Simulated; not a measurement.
# Mo2Te2Co2, a composed functional: a self-consistent calculation at fixed positions

Program: an electronic-structure code (development build), plane waves with its own PAW datasets. The cell is strained, with displaced atoms. It was generated, and needn't be a real material.

## Input

Lengths are in Å, energies in eV and positions fractional. Keys for the starting density, mixing and convergence are left out.

```yaml
crystal:
  lattice:
    - [5.125443, -0.020444, -0.068444]
    - [-0.019698, 4.908445, -0.122035]
    - [-0.115437, -0.213614, 9.00898]
  atoms:
    - { symbol: Mo, position: [0.999223, 0.992319, 0.533281] }
    - { symbol: Mo, position: [0.463124, 0.506217, 0.449571] }
    - { symbol: Te, position: [0.016081, 0.990129, 0.001365] }
    - { symbol: Te, position: [0.488765, 0.513961, 0.991353] }
    - { symbol: Co, position: [0.004513, 0.505512, 0.258998] }
    - { symbol: Co, position: [0.489022, 0.002429, 0.737347] }
kpoints:
  mp_grid: { grid: [4, 4, 2], shift: [0.5, 0.0, 0.5] }
magnetization:
  spin_polarized: false
scf:
  occupations: { method: cold, width: 0.0125 }
  lower_state_search: "off"
hamiltonian:
  pseudopotentials: { kind: paw }
  xc: { exchange: r2scan, correlation: pbe }
basis:
  ecutwfc: 500
```

## Result

- Free energy: -34165.0264 eV per cell, -5694.1711 eV per atom (its zero depends on the PAW datasets)
- Energy extrapolated to zero smearing: -34165.0264 eV per cell
- Valence electrons: 94
- k-points at the start of the run: 16
- Spin: not polarised

Electrons near each atom are the smooth valence density's integral over a sphere (radii in Å: Mo 1.40, Te 1.40, Co 1.39). The spheres may overlap, only waves up to 11 Å⁻¹ are summed, and the values aren't ionic charges.

| Atom | Electrons |
|---|---|
| Mo 1 | 11.88 |
| Mo 2 | 11.89 |
| Te 3 | 13.80 |
| Te 4 | 13.81 |
| Co 5 | 15.82 |
| Co 6 | 15.78 |

Long-wave Fourier components of the smooth valence density, as its integral over the cell times exp(-iG·r), in electrons:

| h k l | d, Å | Re | Im |
|---|---|---|---|
| 0 0 1 | 8.998 | 2.61 | -0.69 |
| 1 0 0 | 5.124 | 0.30 | -6.25 |
| 0 1 0 | 4.904 | 0.03 | 3.18 |
| 1 0 -1 | 4.504 | -0.11 | 25.0 |
| 0 0 2 | 4.499 | 13.2 | 2.40 |
| 1 0 1 | 4.403 | -0.36 | -24.3 |
| 0 1 -1 | 4.397 | -1.27 | -32.6 |
| 0 1 1 | 4.221 | 0.14 | 33.8 |
| 1 -1 0 | 3.559 | 11.3 | 0.72 |
| 1 1 0 | 3.527 | 11.5 | 1.71 |
| 1 0 -2 | 3.426 | -0.11 | 3.67 |
| 0 1 -2 | 3.399 | 1.30 | 15.6 |
| 1 1 -1 | 3.345 | 4.30 | -2.19 |
| 1 0 2 | 3.337 | 2.10 | -7.56 |

This state isn't known to be the ground state.
